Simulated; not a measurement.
# IrCd2Na3O6, a composed functional: a self-consistent calculation at fixed positions

Program: an electronic-structure code (development build), plane waves with its own PAW datasets. The cell is disordered. It was generated, and needn't be a real material.

## Input

Lengths are in Å, energies in eV and positions fractional. Keys for the starting density, mixing and convergence are left out.

```yaml
crystal:
  lattice:
    - [4.974874, 0.939577, 0.357451]
    - [0.407488, 6.35489, 0.460563]
    - [0.413102, 0.112209, 5.1028]
  atoms:
    - { symbol: Ir, position: [0.497925, 0.4756, 0.775078] }
    - { symbol: Cd, position: [0.82048, 0.649586, 0.409927] }
    - { symbol: Cd, position: [0.290014, 0.778132, 0.352308] }
    - { symbol: Na, position: [0.88424, 0.139149, 0.52978] }
    - { symbol: Na, position: [0.975738, 0.73766, 0.876433] }
    - { symbol: Na, position: [0.346366, 0.333603, 0.304903] }
    - { symbol: O, position: [0.901664, 0.336226, 0.897737] }
    - { symbol: O, position: [0.60383, 0.936251, 0.144414] }
    - { symbol: O, position: [0.501036, 0.774192, 0.944093] }
    - { symbol: O, position: [0.205859, 0.981534, 0.988045] }
    - { symbol: O, position: [0.522194, 0.985773, 0.487809] }
    - { symbol: O, position: [0.659849, 0.1612, 0.963833] }
kpoints:
  mp_grid: { grid: [4, 3, 4], shift: [0.5, 0.0, 0.5] }
magnetization:
  spin_polarized: false
scf:
  occupations: { method: methfessel_paxton, width: 0.0191 }
  lower_state_search: "off"
hamiltonian:
  pseudopotentials: { kind: paw }
  xc: { exchange: pbe, correlation: pbe }
basis:
  ecutwfc: 420
```

## Result

- Free energy: -36289.4384 eV per cell, -3024.1199 eV per atom (its zero depends on the PAW datasets)
- Energy extrapolated to zero smearing: -36289.4385 eV per cell
- Valence electrons: 120
- k-points at the start of the run: 24
- Spin: not polarised

Electrons near each atom are the smooth valence density's integral over a sphere (radii in Å: Ir 1.40, Cd 1.40, Na 1.40, O 0.95). The spheres may overlap, only waves up to 11 Å⁻¹ are summed, and the values aren't ionic charges.

| Atom | Electrons |
|---|---|
| Ir 1 | 15.86 |
| Cd 2 | 18.93 |
| Cd 3 | 19.11 |
| Na 4 | 8.42 |
| Na 5 | 8.57 |
| Na 6 | 8.47 |
| O 7 | 5.39 |
| O 8 | 5.52 |
| O 9 | 5.50 |
| O 10 | 5.41 |
| O 11 | 5.50 |
| O 12 | 5.46 |

Long-wave Fourier components of the smooth valence density, as its integral over the cell times exp(-iG·r), in electrons:

| h k l | d, Å | Re | Im |
|---|---|---|---|
| 0 1 0 | 6.166 | -4.38 | 23.9 |
| 0 0 1 | 5.050 | -9.38 | -7.26 |
| 1 0 0 | 4.868 | -13.4 | 5.04 |
| 1 1 0 | 4.366 | 7.79 | -3.37 |
| 0 1 1 | 4.034 | 19.0 | -18.8 |
| 0 1 -1 | 3.792 | -9.47 | 0.54 |
| 1 0 1 | 3.765 | -15.1 | -0.77 |
| 1 1 1 | 3.609 | 2.44 | 17.8 |
| 1 -1 0 | 3.439 | -5.13 | -7.03 |
| 1 0 -1 | 3.292 | 7.47 | -3.70 |
| 0 2 0 | 3.083 | -14.8 | -0.99 |
| 1 1 -1 | 3.063 | 5.34 | -12.1 |
| 1 2 0 | 2.945 | 9.58 | -12.6 |
| 1 -1 1 | 2.924 | -2.17 | 9.70 |

This state isn't known to be the ground state.
